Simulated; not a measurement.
# Cu4Zn2Si2Se8, PBE: a self-consistent calculation at fixed positions

Program: an electronic-structure code (development build), plane waves with its own PAW datasets. The cell is a known structure type with other elements put in, then strained and with its atoms displaced. It was generated, and needn't be a real material.

## Input

Lengths are in Å, energies in eV and positions fractional. Keys for the starting density, mixing and convergence are left out.

```yaml
crystal:
  lattice:
    - [8.010053, -0.051353, 0.031565]
    - [-0.04419, 6.779872, -0.005756]
    - [0.026056, -0.005522, 6.620882]
  atoms:
    - { symbol: Cu, position: [0.242948, 0.169513, 0.330923] }
    - { symbol: Cu, position: [0.251394, 0.826551, 0.851714] }
    - { symbol: Cu, position: [0.755562, 0.17266, 0.337061] }
    - { symbol: Cu, position: [0.755212, 0.819097, 0.84492] }
    - { symbol: Zn, position: [0.002705, 0.34758, 0.845358] }
    - { symbol: Zn, position: [0.498179, 0.66421, 0.342316] }
    - { symbol: Si, position: [0.993773, 0.672384, 0.340883] }
    - { symbol: Si, position: [0.505681, 0.329203, 0.839327] }
    - { symbol: Se, position: [0.998885, 0.355876, 0.45759] }
    - { symbol: Se, position: [0.506944, 0.642189, 0.963751] }
    - { symbol: Se, position: [0.997944, 0.676869, 0.00421] }
    - { symbol: Se, position: [0.500225, 0.317428, 0.502481] }
    - { symbol: Se, position: [0.268875, 0.169894, 0.951565] }
    - { symbol: Se, position: [0.234861, 0.830001, 0.460688] }
    - { symbol: Se, position: [0.733643, 0.168316, 0.95869] }
    - { symbol: Se, position: [0.772081, 0.810288, 0.467495] }
kpoints:
  mp_grid: { grid: [3, 3, 3], shift: [0.5, 0.0, 0.5] }
magnetization:
  spin_polarized: false
scf:
  occupations: { method: fermi_dirac }
  lower_state_search: "off"
hamiltonian:
  pseudopotentials: { kind: paw }
  xc: pbe
basis:
  ecutwfc: 420
```

## Result

- Free energy: -78168.6935 eV per cell, -4885.5433 eV per atom (its zero depends on the PAW datasets)
- Energy extrapolated to zero smearing: -78168.6928 eV per cell
- Valence electrons: 236
- k-points at the start of the run: 14
- Spin: not polarised

Electrons near each atom are the smooth valence density's integral over a sphere (radii in Å: Cu 1.40, Zn 1.40, Si 1.40, Se 1.40). The spheres may overlap, only waves up to 11 Å⁻¹ are summed, and the values aren't ionic charges.

| Atom | Electrons |
|---|---|
| Cu 1 | 18.43 |
| Cu 2 | 18.42 |
| Cu 3 | 18.40 |
| Cu 4 | 18.49 |
| Zn 5 | 11.15 |
| Zn 6 | 11.12 |
| Si 7 | 3.78 |
| Si 8 | 3.69 |
| Se 9 | 15.17 |
| Se 10 | 15.19 |
| Se 11 | 15.24 |
| Se 12 | 15.18 |
| Se 13 | 15.18 |
| Se 14 | 15.12 |
| Se 15 | 15.15 |
| Se 16 | 15.22 |

Long-wave Fourier components of the smooth valence density, as its integral over the cell times exp(-iG·r), in electrons:

| h k l | d, Å | Re | Im |
|---|---|---|---|
| 1 0 0 | 8.009 | 2.07 | 0.84 |
| 0 1 0 | 6.779 | 14.0 | 1.56 |
| 0 0 1 | 6.621 | 2.54 | -0.96 |
| 1 -1 0 | 5.208 | 1.20 | 1.89 |
| 1 1 0 | 5.142 | -1.73 | -7.76 |
| 1 0 1 | 5.123 | 2.35 | 2.84 |
| 1 0 -1 | 5.083 | 3.96 | -3.72 |
| 0 1 -1 | 4.740 | 26.5 | 20.3 |
| 0 1 1 | 4.733 | -24.6 | 18.7 |
| 1 -1 1 | 4.106 | -1.25 | -2.52 |
| 1 -1 -1 | 4.081 | -4.79 | 2.73 |
| 1 1 1 | 4.069 | -5.70 | -4.84 |
| 1 1 -1 | 4.053 | -0.97 | 6.47 |
| 2 0 0 | 4.005 | -40.9 | 1.80 |

This state isn't known to be the ground state.
